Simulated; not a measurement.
# Zn2W2O12Sr4, PBE: a self-consistent calculation at fixed positions

Program: an electronic-structure code (development build), plane waves with its own PAW datasets. The cell is a slab in vacuum. It was generated, and needn't be a real material.

## Input

Lengths are in Å, energies in eV and positions fractional. Keys for the starting density, mixing and convergence are left out.

```yaml
crystal:
  lattice:
    - [5.696226, 0.0, 0.0]
    - [2.615548, 4.788164, 0.0]
    - [0.0, 0.0, 20.493788]
  atoms:
    - { symbol: Zn, position: [0.53667, 0.541249, 0.024301] }
    - { symbol: Zn, position: [0.877346, 0.865854, 0.243533] }
    - { symbol: W, position: [0.210341, 0.207179, 0.133883] }
    - { symbol: W, position: [0.537931, 0.544182, 0.354976] }
    - { symbol: O, position: [0.577025, 0.018473, 0.196603] }
    - { symbol: O, position: [0.904201, 0.356053, 0.414714] }
    - { symbol: O, position: [0.393762, 0.380248, 0.075951] }
    - { symbol: O, position: [0.721432, 0.73025, 0.294437] }
    - { symbol: O, position: [0.844895, 0.387082, 0.074388] }
    - { symbol: O, position: [0.162376, 0.731325, 0.294957] }
    - { symbol: O, position: [0.021646, 0.022112, 0.194005] }
    - { symbol: O, position: [0.36047, 0.358585, 0.415918] }
    - { symbol: O, position: [0.016802, 0.569889, 0.195789] }
    - { symbol: O, position: [0.346019, 0.918273, 0.413708] }
    - { symbol: O, position: [0.380265, 0.841333, 0.072435] }
    - { symbol: O, position: [0.721846, 0.178748, 0.294967] }
    - { symbol: Sr, position: [0.535373, 0.546957, 0.190056] }
    - { symbol: Sr, position: [0.874168, 0.874204, 0.409224] }
    - { symbol: Sr, position: [0.872668, 0.874549, 0.079022] }
    - { symbol: Sr, position: [0.209344, 0.211327, 0.298261] }
kpoints:
  mp_grid: { grid: [4, 4, 1], shift: [0.0, 0.0, 0.0] }
magnetization:
  spin_polarized: false
scf:
  occupations: { method: fermi_dirac }
  lower_state_search: "off"
hamiltonian:
  pseudopotentials: { kind: paw }
  xc: pbe
basis:
  ecutwfc: 420
```

## Result

- Free energy: -48395.0828 eV per cell, -2419.7541 eV per atom (its zero depends on the PAW datasets)
- Energy extrapolated to zero smearing: -48394.9547 eV per cell
- Valence electrons: 164
- k-points at the start of the run: 10
- Spin: not polarised

Electrons near each atom are the smooth valence density's integral over a sphere (radii in Å: Zn 1.40, W 1.40, O 0.95, Sr 1.40). The spheres may overlap, only waves up to 11 Å⁻¹ are summed, and the values aren't ionic charges.

| Atom | Electrons |
|---|---|
| Zn 1 | 12.53 |
| Zn 2 | 14.73 |
| W 3 | 12.13 |
| W 4 | 12.09 |
| O 5 | 5.67 |
| O 6 | 5.45 |
| O 7 | 5.69 |
| O 8 | 5.72 |
| O 9 | 5.65 |
| O 10 | 5.69 |
| O 11 | 5.69 |
| O 12 | 5.45 |
| O 13 | 5.72 |
| O 14 | 5.44 |
| O 15 | 5.70 |
| O 16 | 5.68 |
| Sr 17 | 8.04 |
| Sr 18 | 7.98 |
| Sr 19 | 7.99 |
| Sr 20 | 8.04 |

Long-wave Fourier components of the smooth valence density, as its integral over the cell times exp(-iG·r), in electrons:

| h k l | d, Å | Re | Im |
|---|---|---|---|
| 0 0 1 | 20.494 | 15.5 | -114 |
| 0 0 2 | 10.247 | -20.2 | -5.54 |
| 0 0 3 | 6.831 | 12.2 | -27.4 |
| 0 0 4 | 5.123 | -9.22 | -8.44 |
| 1 0 0 | 4.999 | -5.97 | 5.43 |
| 1 0 1 | 4.857 | -0.62 | -4.71 |
| 1 0 -1 | 4.857 | -10.3 | 1.51 |
| 1 1 0 | 4.790 | 8.29 | 0.32 |
| 0 1 0 | 4.788 | -5.88 | 6.15 |
| 1 1 1 | 4.665 | 8.73 | -5.43 |
| 1 1 -1 | 4.665 | -2.97 | -3.87 |
| 0 1 1 | 4.663 | 0.23 | -4.10 |
| 0 1 -1 | 4.663 | -10.7 | 1.78 |
| 1 0 2 | 4.493 | -21.5 | -10.4 |

This state isn't known to be the ground state.
